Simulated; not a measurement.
# Co5Dy, PBE: a self-consistent calculation at fixed positions

Program: an electronic-structure code (development build), plane waves with its own PAW datasets. The cell matches entry 1540135 of the Crystallography Open Database, at 0.972 times its volume per atom.

## Input

Lengths are in Å, energies in eV and positions fractional. Keys for the starting density, mixing and convergence are left out.

```yaml
crystal:
  lattice:
    - [4.86959158, 0.0, 0.0]
    - [-2.43479579, 4.21718914, 0.0]
    - [0.0, 0.0, 3.95233328]
  atoms:
    - { symbol: Co, position: [0.5, 0.0, 0.5] }
    - { symbol: Co, position: [0.5, 0.5, 0.5] }
    - { symbol: Co, position: [0.0, 0.5, 0.5] }
    - { symbol: Dy, position: [0.0, 0.0, 0.0] }
    - { symbol: Co, position: [0.3333, 0.6667, 0.0] }
    - { symbol: Co, position: [0.6666, 0.3333, 0.0] }
kpoints:
  mp_grid: { grid: [4, 4, 5], shift: [0.0, 0.0, 0.5] }
magnetization:
  spin_polarized: true
scf:
  occupations: { method: fermi_dirac, width: 0.0674 }
hamiltonian:
  pseudopotentials: { kind: paw }
  xc: pbe
basis:
  ecutwfc: 420
```

## Result

- Free energy: -36236.7612 eV per cell, -6039.4602 eV per atom (its zero depends on the PAW datasets)
- Energy extrapolated to zero smearing: -36236.6801 eV per cell
- Valence electrons: 105
- k-points at the start of the run: 42 (the crystal's symmetry wasn't imposed)
- Spin: collinear
- Total spin moment of the cell: about 12.2 μB

Electrons near each atom are the smooth valence density's integral over a sphere (radii in Å: Co 1.39, Dy 1.40). The spheres may overlap, only waves up to 11 Å⁻¹ are summed, and the values aren't ionic charges. The spin moments are the program's own, from other spheres that don't overlap.

| Atom | Electrons | Spin moment, μB |
|---|---|---|
| Co 1 | 17.00 | 1.61 |
| Co 2 | 17.00 | 1.61 |
| Co 3 | 17.00 | 1.61 |
| Dy 4 | 17.94 | 4.66 |
| Co 5 | 16.98 | 1.58 |
| Co 6 | 16.98 | 1.58 |

Long-wave Fourier components of the smooth valence density, as its integral over the cell times exp(-iG·r), in electrons:

| h k l | d, Å | Re | Im |
|---|---|---|---|
| 1 0 0 | 4.217 | -13.5 | 0.00 |
| 1 -1 0 | 4.217 | -13.5 | 0.00 |
| 0 1 0 | 4.217 | -13.5 | 0.00 |
| 0 0 1 | 3.952 | 0.77 | 0.00 |
| 1 0 1 | 2.884 | 12.2 | 0.00 |
| 1 0 -1 | 2.884 | 12.2 | 0.00 |
| 1 -1 1 | 2.884 | 12.2 | 0.00 |
| 1 -1 -1 | 2.884 | 12.2 | 0.00 |
| 0 1 1 | 2.884 | 12.2 | 0.00 |
| 0 1 -1 | 2.884 | 12.2 | 0.00 |
| 2 -1 0 | 2.435 | 21.6 | 0.01 |
| 1 1 0 | 2.435 | 21.6 | 0.01 |
| 1 -2 0 | 2.435 | 21.6 | 0.01 |
| 2 0 0 | 2.109 | 29.0 | -0.01 |

This state isn't known to be the ground state. An open f shell has many self-consistent states, and a run often ends in a higher one.
